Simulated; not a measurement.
# O6CoReSr2, r2SCAN: a self-consistent calculation at fixed positions

Program: an electronic-structure code (development build), plane waves with its own PAW datasets. The cell is strained, with displaced atoms. It was generated, and needn't be a real material.

## Input

Lengths are in Å, energies in eV and positions fractional. Keys for the starting density, mixing and convergence are left out.

```yaml
crystal:
  lattice:
    - [-0.021382, 5.458089, -0.096068]
    - [5.403001, -0.021382, -0.01863]
    - [2.704124, 2.787011, -4.039884]
  atoms:
    - { symbol: O, position: [0.273809, 0.347996, 0.968458] }
    - { symbol: O, position: [0.32104, 0.759497, 0.037273] }
    - { symbol: O, position: [0.779576, 0.711605, 0.013789] }
    - { symbol: O, position: [0.72865, 0.231546, 0.974958] }
    - { symbol: Co, position: [0.008256, 0.997355, 0.023955] }
    - { symbol: Re, position: [0.512724, 0.475831, 0.045722] }
    - { symbol: Sr, position: [0.779723, 0.240769, 0.508252] }
    - { symbol: Sr, position: [0.248457, 0.733249, 0.554821] }
    - { symbol: O, position: [0.186333, 0.221969, 0.494475] }
    - { symbol: O, position: [0.753305, 0.778158, 0.479082] }
kpoints:
  mp_grid: { grid: [4, 4, 5], shift: [0.0, 0.5, 0.5] }
magnetization:
  spin_polarized: false
scf:
  occupations: { method: fermi_dirac }
  lower_state_search: "off"
hamiltonian:
  pseudopotentials: { kind: paw }
  xc: r2scan
basis:
  ecutwfc: 500
```

## Result

- Free energy: -26538.3605 eV per cell, -2653.8361 eV per atom (its zero depends on the PAW datasets)
- Energy extrapolated to zero smearing: -26538.2745 eV per cell
- Valence electrons: 88
- k-points at the start of the run: 40
- Spin: not polarised

Electrons near each atom are the smooth valence density's integral over a sphere (radii in Å: O 0.95, Co 1.39, Re 1.40, Sr 1.40). The spheres may overlap, only waves up to 11 Å⁻¹ are summed, and the values aren't ionic charges.

| Atom | Electrons |
|---|---|
| O 1 | 5.88 |
| O 2 | 5.81 |
| O 3 | 5.85 |
| O 4 | 5.83 |
| Co 5 | 17.02 |
| Re 6 | 15.35 |
| Sr 7 | 8.20 |
| Sr 8 | 8.14 |
| O 9 | 5.84 |
| O 10 | 5.74 |

Long-wave Fourier components of the smooth valence density, as its integral over the cell times exp(-iG·r), in electrons:

| h k l | d, Å | Re | Im |
|---|---|---|---|
| 1 0 1 | 4.575 | -0.26 | 0.96 |
| 0 1 1 | 4.485 | 0.60 | -0.08 |
| 0 1 0 | 4.456 | 1.93 | -0.47 |
| 1 0 0 | 4.429 | 4.33 | 0.88 |
| 0 0 1 | 3.981 | 21.6 | -3.27 |
| 1 -1 0 | 3.854 | 21.1 | 2.78 |
| 1 1 1 | 3.824 | 19.9 | 1.81 |
| 1 1 2 | 2.799 | 15.6 | -13.0 |
| 1 -1 1 | 2.797 | 17.2 | -9.43 |
| 1 -1 -1 | 2.742 | 18.5 | 1.66 |
| 2 0 1 | 2.728 | 19.1 | -1.21 |
| 1 1 0 | 2.718 | 20.0 | 0.26 |
| 0 2 1 | 2.701 | 21.2 | 0.98 |
| 1 0 2 | 2.420 | 2.76 | 1.91 |

This state isn't known to be the ground state.
